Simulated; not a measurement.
# La3Cd3Ga, PBEsol: a self-consistent calculation at fixed positions

Program: an electronic-structure code (development build), plane waves with its own PAW datasets. The cell is a known structure type with other elements put in, at an estimated volume. It was generated, and needn't be a real material.

## Input

Lengths are in Å, energies in eV and positions fractional. Keys for the starting density, mixing and convergence are left out.

```yaml
crystal:
  lattice:
    - [5.783392, 0.0, 0.0]
    - [0.0, 5.783392, 0.0]
    - [0.0, 0.0, 5.783392]
  atoms:
    - { symbol: La, position: [0.5, 0.5, 0.0] }
    - { symbol: La, position: [0.0, 0.5, 0.5] }
    - { symbol: La, position: [0.5, 0.0, 0.5] }
    - { symbol: Cd, position: [0.5, 0.0, 0.0] }
    - { symbol: Cd, position: [0.0, 0.5, 0.0] }
    - { symbol: Cd, position: [0.0, 0.0, 0.5] }
    - { symbol: Ga, position: [0.5, 0.5, 0.5] }
kpoints:
  mp_grid: { grid: [3, 3, 3], shift: [0.5, 0.5, 0.5] }
magnetization:
  spin_polarized: false
scf:
  occupations: { method: fermi_dirac }
  lower_state_search: "off"
hamiltonian:
  pseudopotentials: { kind: paw }
  xc: pbesol
basis:
  ecutwfc: 420
```

## Result

- Free energy: -46775.6213 eV per cell, -6682.2316 eV per atom (its zero depends on the PAW datasets)
- Energy extrapolated to zero smearing: -46775.4316 eV per cell
- Valence electrons: 106
- k-points at the start of the run: 4
- Spin: not polarised

Electrons near each atom are the smooth valence density's integral over a sphere (radii in Å: La 1.40, Cd 1.40, Ga 1.40). The spheres may overlap, only waves up to 11 Å⁻¹ are summed, and the values aren't ionic charges.

| Atom | Electrons |
|---|---|
| La 1 | 8.39 |
| La 2 | 8.39 |
| La 3 | 8.39 |
| Cd 4 | 18.92 |
| Cd 5 | 18.92 |
| Cd 6 | 18.92 |
| Ga 7 | 12.30 |

Long-wave Fourier components of the smooth valence density, as its integral over the cell times exp(-iG·r), in electrons:

| h k l | d, Å | Re | Im |
|---|---|---|---|
| 0 0 1 | 5.783 | -1.96 | 0.00 |
| 0 1 0 | 5.783 | -1.96 | 0.00 |
| 1 0 0 | 5.783 | -1.96 | 0.00 |
| 0 1 1 | 4.090 | -11.4 | 0.00 |
| 0 1 -1 | 4.090 | -11.4 | 0.00 |
| 1 0 1 | 4.090 | -11.4 | 0.00 |
| 1 0 -1 | 4.090 | -11.4 | 0.00 |
| 1 1 0 | 4.090 | -11.4 | 0.00 |
| 1 -1 0 | 4.090 | -11.4 | 0.00 |
| 1 1 1 | 3.339 | -38.5 | 0.00 |
| 1 1 -1 | 3.339 | -38.5 | 0.00 |
| 1 -1 1 | 3.339 | -38.5 | 0.00 |
| 1 -1 -1 | 3.339 | -38.5 | 0.00 |
| 0 0 2 | 2.892 | 59.3 | 0.00 |

This state isn't known to be the ground state.
